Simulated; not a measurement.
# K2Pb2Fe2, PBEsol: a self-consistent calculation at fixed positions

Program: an electronic-structure code (development build), plane waves with its own PAW datasets. The cell is a known structure type with other elements put in, then strained and with its atoms displaced. It was generated, and needn't be a real material.

## Input

Lengths are in Å, energies in eV and positions fractional. Keys for the starting density, mixing and convergence are left out.

```yaml
crystal:
  lattice:
    - [2.007744, 3.489785, 0.006251]
    - [-2.027149, 3.500988, 0.01078]
    - [-0.013683, 0.029703, 12.075536]
  atoms:
    - { symbol: K, position: [0.337867, 0.323592, 0.705896] }
    - { symbol: K, position: [0.670528, 0.669426, 0.196423] }
    - { symbol: Pb, position: [0.970163, 0.006583, 0.999523] }
    - { symbol: Pb, position: [0.006441, 0.012499, 0.499502] }
    - { symbol: Fe, position: [0.322199, 0.334406, 0.39595], spin: 4, spin_axis: [0.34059, 0.10991, 0.93377] }
    - { symbol: Fe, position: [0.651934, 0.64789, 0.893616], spin: 4, spin_axis: [-0.79232, 0.55334, -0.25699] }
kpoints:
  mp_grid: { grid: [5, 5, 2], shift: [0.0, 0.5, 0.0] }
magnetization:
  noncollinear: true
  spin_orbit: false
scf:
  occupations: { method: methfessel_paxton, width: 0.0121 }
hamiltonian:
  pseudopotentials: { kind: paw }
  xc: pbesol
basis:
  ecutwfc: 420
```

## Result

- Free energy: -35434.7561 eV per cell, -5905.7927 eV per atom (its zero depends on the PAW datasets)
- Energy extrapolated to zero smearing: -35434.7561 eV per cell
- Valence electrons: 78
- k-points at the start of the run: 26
- Spin: spinor wavefunctions
- Total spin moment of the cell: about (0.0, 0.0, 0.0) μB

Electrons near each atom are the smooth valence density's integral over a sphere (radii in Å: K 1.40, Pb 1.40, Fe 1.40). The spheres may overlap, only waves up to 11 Å⁻¹ are summed, and the values aren't ionic charges. The spin moments are the program's own, under a smooth weight round each atom that overlaps its neighbours', so an atom can show some of a neighbour's spin and they needn't add up to the total.

| Atom | Electrons | Spin moment (x, y, z), μB |
|---|---|---|
| K 1 | 7.89 | 0.00, 0.00, 0.00 |
| K 2 | 7.89 | 0.00, 0.00, 0.00 |
| Pb 3 | 12.19 | 0.02, -0.01, 0.02 |
| Pb 4 | 12.19 | -0.02, 0.01, -0.03 |
| Fe 5 | 15.26 | 1.71, -0.63, 1.88 |
| Fe 6 | 15.26 | -1.72, 0.64, -1.89 |

Long-wave Fourier components of the smooth valence density, as its integral over the cell times exp(-iG·r), in electrons:

| h k l | d, Å | Re | Im |
|---|---|---|---|
| 0 0 1 | 12.075 | 0.34 | 0.33 |
| 0 0 2 | 6.038 | 18.6 | 19.8 |
| 0 0 3 | 4.025 | -1.20 | -1.11 |
| 0 1 0 | 3.503 | -1.55 | -1.93 |
| 1 1 0 | 3.495 | 0.53 | -1.22 |
| 1 0 0 | 3.486 | -1.03 | 0.40 |
| 0 1 1 | 3.368 | -3.94 | 18.5 |
| 1 1 1 | 3.362 | 6.42 | -15.9 |
| 0 1 -1 | 3.360 | 1.90 | 19.7 |
| 1 1 -1 | 3.353 | -2.03 | -19.3 |
| 1 0 1 | 3.350 | -5.04 | 19.7 |
| 1 0 -1 | 3.349 | 2.05 | 22.5 |
| 0 1 2 | 3.036 | 16.8 | -10.4 |
| 1 1 2 | 3.031 | 17.8 | -6.52 |

This state isn't known to be the ground state.
